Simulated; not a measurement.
# Rh4Sr2B4, r2SCAN: a self-consistent calculation at fixed positions

Program: an electronic-structure code (development build), plane waves with its own PAW datasets. The cell is a slab in vacuum. It was generated, and needn't be a real material.

## Input

Lengths are in Å, energies in eV and positions fractional. Keys for the starting density, mixing and convergence are left out.

```yaml
crystal:
  lattice:
    - [5.49204, 0.0, 0.0]
    - [1.486927, -5.916769, 0.0]
    - [0.0, 0.0, 20.5777501]
  atoms:
    - { symbol: Rh, position: [0.943795, 0.698521, 0.41981401] }
    - { symbol: Rh, position: [0.796207, 0.072658, 0.49092397] }
    - { symbol: Rh, position: [0.401263, 0.704456, 0.41694632] }
    - { symbol: Rh, position: [0.054264, 0.904523, 0.58693249] }
    - { symbol: Sr, position: [0.628373, 0.67349, 0.55745506] }
    - { symbol: Sr, position: [0.277259, 0.286254, 0.50190005] }
    - { symbol: B, position: [0.612528, 0.965239, 0.41306751] }
    - { symbol: B, position: [0.15703, 0.826187, 0.49752356] }
    - { symbol: B, position: [0.768453, 0.394209, 0.43156736] }
    - { symbol: B, position: [0.788642, 0.157516, 0.5783459] }
kpoints:
  mp_grid: { grid: [4, 3, 1], shift: [0.0, 0.0, 0.0] }
magnetization:
  spin_polarized: false
scf:
  occupations: { method: fermi_dirac }
  lower_state_search: "off"
hamiltonian:
  pseudopotentials: { kind: paw }
  xc: r2scan
efield:
  axis: 3
  dipole_correction: true
  amplitude: 0.112
basis:
  ecutwfc: 500
```

## Result

- Free energy: -33393.3457 eV per cell, -3339.3346 eV per atom (its zero depends on the PAW datasets)
- Energy extrapolated to zero smearing: -33393.2652 eV per cell
- Valence electrons: 100
- k-points at the start of the run: 7
- Spin: not polarised

Electrons near each atom are the smooth valence density's integral over a sphere (radii in Å: Rh 1.40, Sr 1.40, B 1.15). The spheres may overlap, only waves up to 11 Å⁻¹ are summed, and the values aren't ionic charges.

| Atom | Electrons |
|---|---|
| Rh 1 | 16.36 |
| Rh 2 | 16.90 |
| Rh 3 | 16.29 |
| Rh 4 | 16.72 |
| Sr 5 | 8.06 |
| Sr 6 | 8.07 |
| B 7 | 2.63 |
| B 8 | 3.03 |
| B 9 | 2.33 |
| B 10 | 3.23 |

Long-wave Fourier components of the smooth valence density, as its integral over the cell times exp(-iG·r), in electrons:

| h k l | d, Å | Re | Im |
|---|---|---|---|
| 0 0 1 | 20.578 | -90.1 | -6.66 |
| 0 0 2 | 10.289 | 64.0 | 11.4 |
| 0 0 3 | 6.859 | -30.8 | -13.1 |
| 0 1 0 | 5.917 | 14.5 | 28.7 |
| 0 1 1 | 5.686 | -5.98 | -14.7 |
| 0 1 -1 | 5.686 | -21.2 | -32.5 |
| 1 0 0 | 5.326 | 13.7 | 7.88 |
| 1 0 1 | 5.157 | -11.7 | -2.52 |
| 1 0 -1 | 5.157 | -12.3 | -13.3 |
| 0 0 4 | 5.144 | 0.69 | 11.5 |
| 0 1 2 | 5.129 | -1.35 | -4.78 |
| 0 1 -2 | 5.129 | 23.9 | 24.5 |
| 1 0 2 | 4.730 | 6.85 | -0.55 |
| 1 0 -2 | 4.730 | 8.02 | 16.5 |

This state isn't known to be the ground state.
